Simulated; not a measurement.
# Cs4In2As4, PBE: a self-consistent calculation at fixed positions

Program: an electronic-structure code (development build), plane waves with its own PAW datasets. The cell is a known structure type with other elements put in, then strained and with its atoms displaced. It was generated, and needn't be a real material.

## Input

Lengths are in Å, energies in eV and positions fractional. Keys for the starting density, mixing and convergence are left out.

```yaml
crystal:
  lattice:
    - [-0.013332, -0.01422, 6.847442]
    - [7.191199, -3.81116, 3.417577]
    - [7.217223, 3.835217, -3.44568]
  atoms:
    - { symbol: Cs, position: [0.339198, 0.007276, 0.691172] }
    - { symbol: Cs, position: [0.664332, 0.988996, 0.306034] }
    - { symbol: Cs, position: [0.168185, 0.692355, 0.019405] }
    - { symbol: Cs, position: [0.842775, 0.29904, 0.993115] }
    - { symbol: In, position: [0.258329, 0.496158, 0.501644] }
    - { symbol: In, position: [0.743373, 0.496752, 0.500054] }
    - { symbol: As, position: [0.316429, 0.780009, 0.422402] }
    - { symbol: As, position: [0.684051, 0.225197, 0.586123] }
    - { symbol: As, position: [0.175566, 0.423879, 0.777276] }
    - { symbol: As, position: [0.81704, 0.577292, 0.225976] }
kpoints:
  mp_grid: { grid: [4, 3, 3], shift: [0.5, 0.5, 0.0] }
magnetization:
  spin_polarized: false
scf:
  occupations: { method: fermi_dirac }
  lower_state_search: "off"
hamiltonian:
  pseudopotentials: { kind: paw }
  xc: pbe
basis:
  ecutwfc: 420
```

## Result

- Free energy: -53306.5099 eV per cell, -5330.6510 eV per atom (its zero depends on the PAW datasets)
- Energy extrapolated to zero smearing: -53306.3549 eV per cell
- Valence electrons: 122
- k-points at the start of the run: 18
- Spin: not polarised

Electrons near each atom are the smooth valence density's integral over a sphere (radii in Å: Cs 1.40, In 1.40, As 1.40). The spheres may overlap, only waves up to 11 Å⁻¹ are summed, and the values aren't ionic charges.

| Atom | Electrons |
|---|---|
| Cs 1 | 6.70 |
| Cs 2 | 6.70 |
| Cs 3 | 6.70 |
| Cs 4 | 6.70 |
| In 5 | 11.63 |
| In 6 | 11.65 |
| As 7 | 14.03 |
| As 8 | 14.10 |
| As 9 | 13.98 |
| As 10 | 14.01 |

Long-wave Fourier components of the smooth valence density, as its integral over the cell times exp(-iG·r), in electrons:

| h k l | d, Å | Re | Im |
|---|---|---|---|
| 0 1 1 | 7.204 | 33.6 | -0.19 |
| 0 0 1 | 6.754 | -33.5 | 0.13 |
| 0 1 0 | 6.735 | -33.3 | -0.45 |
| 1 0 -1 | 6.194 | 0.07 | 0.01 |
| 1 1 0 | 6.175 | 2.75 | -0.88 |
| 1 1 -1 | 5.107 | -0.49 | 0.49 |
| 1 0 0 | 5.086 | -0.32 | 0.14 |
| 1 0 -2 | 4.177 | -25.7 | -1.97 |
| 1 2 0 | 4.156 | 24.5 | -0.48 |
| 1 -1 -1 | 4.156 | 24.9 | 2.05 |
| 1 1 1 | 4.154 | -26.2 | 0.67 |
| 0 1 2 | 4.071 | -22.1 | 0.33 |
| 0 2 1 | 4.059 | -22.4 | -2.02 |
| 1 -1 -2 | 3.939 | 0.47 | -0.67 |

This state isn't known to be the ground state.
